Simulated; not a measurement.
# Se4Cs2Cd2, CAM-B3LYP: a self-consistent calculation at fixed positions

Program: an electronic-structure code (development build), plane waves with its own PAW datasets. The cell is a known structure type with other elements put in, at an estimated volume. It was generated, and needn't be a real material.

## Input

Lengths are in Å, energies in eV and positions fractional. Keys for the starting density, mixing and convergence are left out.

```yaml
crystal:
  lattice:
    - [0.0, 0.0, 5.785402]
    - [7.610686, 0.0, 0.0]
    - [3.805343, 6.361808, -2.892701]
  atoms:
    - { symbol: Se, position: [0.0, 0.244, 0.0] }
    - { symbol: Se, position: [0.0, 0.756, 0.0] }
    - { symbol: Cs, position: [0.329, 0.671, 0.658] }
    - { symbol: Cs, position: [0.671, 0.329, 0.342] }
    - { symbol: Cd, position: [0.242, 0.0, 0.0] }
    - { symbol: Cd, position: [0.758, 0.0, 0.0] }
    - { symbol: Se, position: [0.651, 0.849, 0.302] }
    - { symbol: Se, position: [0.349, 0.151, 0.698] }
kpoints:
  mp_grid: { grid: [2, 2, 2], shift: [0, 0, 0] }
magnetization:
  spin_polarized: false
scf:
  occupations: { method: fermi_dirac }
hamiltonian:
  pseudopotentials: { kind: paw }
  xc: cam_b3lyp
basis:
  ecutwfc: 420
```

## Result

The hybrid ran on the mesh above. Its free energy and density were then corrected to a 4×3×3 mesh, by adding the change that a BLYP run showed between the two meshes.

- Free energy: -49868.1066 eV per cell, -6233.5133 eV per atom (its zero depends on the PAW datasets)
- Valence electrons: 122
- k-points at the start of the run: 5
- Spin: not polarised

Electrons near each atom are the smooth valence density's integral over a sphere (radii in Å: Se 1.40, Cs 1.40, Cd 1.40). The spheres may overlap, only waves up to 11 Å⁻¹ are summed, and the values aren't ionic charges.

| Atom | Electrons |
|---|---|
| Se 1 | 15.24 |
| Se 2 | 15.24 |
| Cs 3 | 6.66 |
| Cs 4 | 6.66 |
| Cd 5 | 19.31 |
| Cd 6 | 19.31 |
| Se 7 | 15.15 |
| Se 8 | 15.15 |

Long-wave Fourier components of the smooth valence density, as its integral over the cell times exp(-iG·r), in electrons:

| h k l | d, Å | Re | Im |
|---|---|---|---|
| 0 1 0 | 6.531 | 47.9 | 0.00 |
| 0 1 1 | 6.531 | 47.9 | 0.00 |
| 0 0 1 | 6.362 | 48.4 | 0.00 |
| 1 0 0 | 5.266 | 7.80 | 0.00 |
| 1 0 -1 | 5.266 | 7.80 | 0.00 |
| 1 1 0 | 4.606 | -13.7 | 0.00 |
| 1 -1 -1 | 4.606 | -13.7 | 0.00 |
| 0 2 1 | 3.805 | 39.2 | 0.00 |
| 1 1 1 | 3.731 | 5.74 | 0.00 |
| 1 1 -1 | 3.731 | 5.74 | 0.00 |
| 1 -1 0 | 3.731 | 5.74 | 0.00 |
| 1 -1 -2 | 3.731 | 5.74 | 0.00 |
| 0 1 2 | 3.705 | 16.1 | 0.00 |
| 0 1 -1 | 3.705 | 16.1 | 0.00 |

This state isn't known to be the ground state.
